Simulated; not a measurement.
# AuCrS2, r2SCAN +U with spin-orbit coupling: a self-consistent calculation at fixed positions

Program: an electronic-structure code (development build), plane waves with its own PAW datasets. The cell is strained, with displaced atoms. It was generated, and needn't be a real material.

## Input

Lengths are in Å, energies in eV and positions fractional. Keys for the starting density, mixing and convergence are left out.

```yaml
crystal:
  lattice:
    - [1.706246, 2.955283, -0.002154]
    - [-1.705964, 2.95512, -0.002107]
    - [-1.706153, 0.979929, 7.00878]
  atoms:
    - { symbol: Au, position: [0.863491, 0.302408, 0.497897] }
    - { symbol: Cr, position: [0.344206, 0.390016, 0.99457], spin: 3, spin_axis: [-0.70091, 0.5188, 0.48947] }
    - { symbol: S, position: [0.935544, 0.134436, 0.795339] }
    - { symbol: S, position: [0.700408, 0.573109, 0.183515] }
kpoints:
  mp_grid: { grid: [6, 6, 3], shift: [0.0, 0.0, 0.5] }
magnetization:
  noncollinear: true
  spin_orbit: true
scf:
  occupations: { method: fermi_dirac, width: 0.0102 }
hamiltonian:
  pseudopotentials: { kind: paw_fr }
  xc: r2scan
  hubbard:
    projectors: all-electron-ortho-atomic
    sites: [{ species: Cr, l: d, u_eff: 4.92 }]
basis:
  ecutwfc: 500
```

## Result

- Free energy: -18330.6895 eV per cell, -4582.6724 eV per atom (its zero depends on the PAW datasets)
- Energy extrapolated to zero smearing: -18330.6894 eV per cell
- Valence electrons: 45
- k-points at the start of the run: 108
- Spin: spinor wavefunctions
- Total spin moment of the cell: about (-2.1, 1.6, 1.5) μB

Electrons near each atom are the smooth valence density's integral over a sphere (radii in Å: Au 1.40, Cr 1.40, S 1.32). The spheres may overlap, only waves up to 11 Å⁻¹ are summed, and the values aren't ionic charges. The spin moments are the program's own, under a smooth weight round each atom that overlaps its neighbours', so an atom can show some of a neighbour's spin and they needn't add up to the total.

| Atom | Electrons | Spin moment (x, y, z), μB |
|---|---|---|
| Au 1 | 18.20 | 0.04, -0.03, -0.03 |
| Cr 2 | 13.50 | -2.09, 1.55, 1.46 |
| S 3 | 5.87 | 0.06, -0.04, -0.04 |
| S 4 | 5.74 | 0.04, -0.03, -0.03 |

Eigenvalues of the Hubbard occupation matrices (spin and orbital together):

- Cr 2 3d: 0.04 0.06 0.06 0.21 0.24 0.53 0.55 0.99 0.99 0.99

Long-wave Fourier components of the smooth valence density, as its integral over the cell times exp(-iG·r), in electrons:

| h k l | d, Å | Re | Im |
|---|---|---|---|
| 0 0 1 | 7.010 | -0.94 | 0.45 |
| 0 0 2 | 3.505 | 18.4 | 0.36 |
| 1 1 0 | 2.927 | 6.76 | -4.27 |
| 1 0 0 | 2.926 | 3.87 | 4.39 |
| 0 1 1 | 2.926 | -0.95 | 8.35 |
| 1 0 -1 | 2.845 | -13.5 | -17.2 |
| 0 1 0 | 2.845 | -11.1 | -17.0 |
| 1 1 1 | 2.844 | -7.63 | 19.6 |
| 1 1 -1 | 2.578 | -4.11 | 14.1 |
| 1 0 1 | 2.575 | -9.69 | -11.5 |
| 0 1 2 | 2.575 | -7.60 | -12.7 |
| 1 0 -2 | 2.419 | -0.37 | -2.17 |
| 0 1 -1 | 2.419 | -5.31 | 1.50 |
| 1 1 2 | 2.416 | 1.68 | 2.57 |

This state isn't known to be the ground state.
